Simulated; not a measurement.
# MnSnIr, r2SCAN: a self-consistent calculation at fixed positions

Program: an electronic-structure code (development build), plane waves with its own PAW datasets. The cell is strained, with displaced atoms. It was generated, and needn't be a real material.

## Input

Lengths are in Å, energies in eV and positions fractional. Keys for the starting density, mixing and convergence are left out.

```yaml
crystal:
  lattice:
    - [-0.034409, 3.04048, 3.039035]
    - [3.116194, -0.071773, 3.076399]
    - [3.085652, 3.047301, -0.04123]
  atoms:
    - { symbol: Mn, position: [0.955975, 0.04089, 0.902807] }
    - { symbol: Sn, position: [0.271663, 0.235083, 0.323344] }
    - { symbol: Ir, position: [0.606094, 0.515439, 0.356287] }
kpoints:
  mp_grid: { grid: [5, 5, 5], shift: [0.0, 0.0, 0.0] }
magnetization:
  spin_polarized: false
scf:
  occupations: { method: fermi_dirac }
  lower_state_search: "off"
hamiltonian:
  pseudopotentials: { kind: paw }
  xc: r2scan
basis:
  ecutwfc: 500
```

## Result

- Free energy: -21886.1629 eV per cell, -7295.3876 eV per atom (its zero depends on the PAW datasets)
- Energy extrapolated to zero smearing: -21886.0683 eV per cell
- Valence electrons: 46
- k-points at the start of the run: 63
- Spin: not polarised

Electrons near each atom are the smooth valence density's integral over a sphere (radii in Å: Mn 1.40, Sn 1.40, Ir 1.40). The spheres may overlap, only waves up to 11 Å⁻¹ are summed, and the values aren't ionic charges.

| Atom | Electrons |
|---|---|
| Mn 1 | 14.61 |
| Sn 2 | 12.97 |
| Ir 3 | 16.07 |

Long-wave Fourier components of the smooth valence density, as the integral over the cell of the density times exp(-iG·r), in electrons:

| h k l | d, Å | Re | Im |
|---|---|---|---|
| 0 1 0 | 3.624 | 0.36 | -11.2 |
| 0 0 1 | 3.577 | -2.02 | -10.8 |
| 1 0 0 | 3.565 | 0.64 | 1.15 |
| 1 1 1 | 3.513 | 2.27 | 13.2 |
| 0 1 1 | 3.118 | 9.22 | 14.2 |
| 1 0 1 | 3.079 | 9.66 | 15.3 |
| 1 1 0 | 3.078 | 9.58 | -6.53 |
| 1 -1 0 | 2.214 | 18.6 | -0.78 |
| 0 1 -1 | 2.205 | 13.9 | -8.84 |
| 1 0 -1 | 2.192 | 13.1 | -7.38 |
| 1 2 1 | 2.188 | 19.8 | 1.00 |
| 1 1 2 | 2.168 | 9.20 | 8.64 |
| 2 1 1 | 2.149 | 15.1 | -0.28 |
| 0 2 1 | 1.890 | 4.63 | 1.98 |

This state isn't known to be the ground state. Spin polarisation was switched off, and a magnetic state may lie much lower.
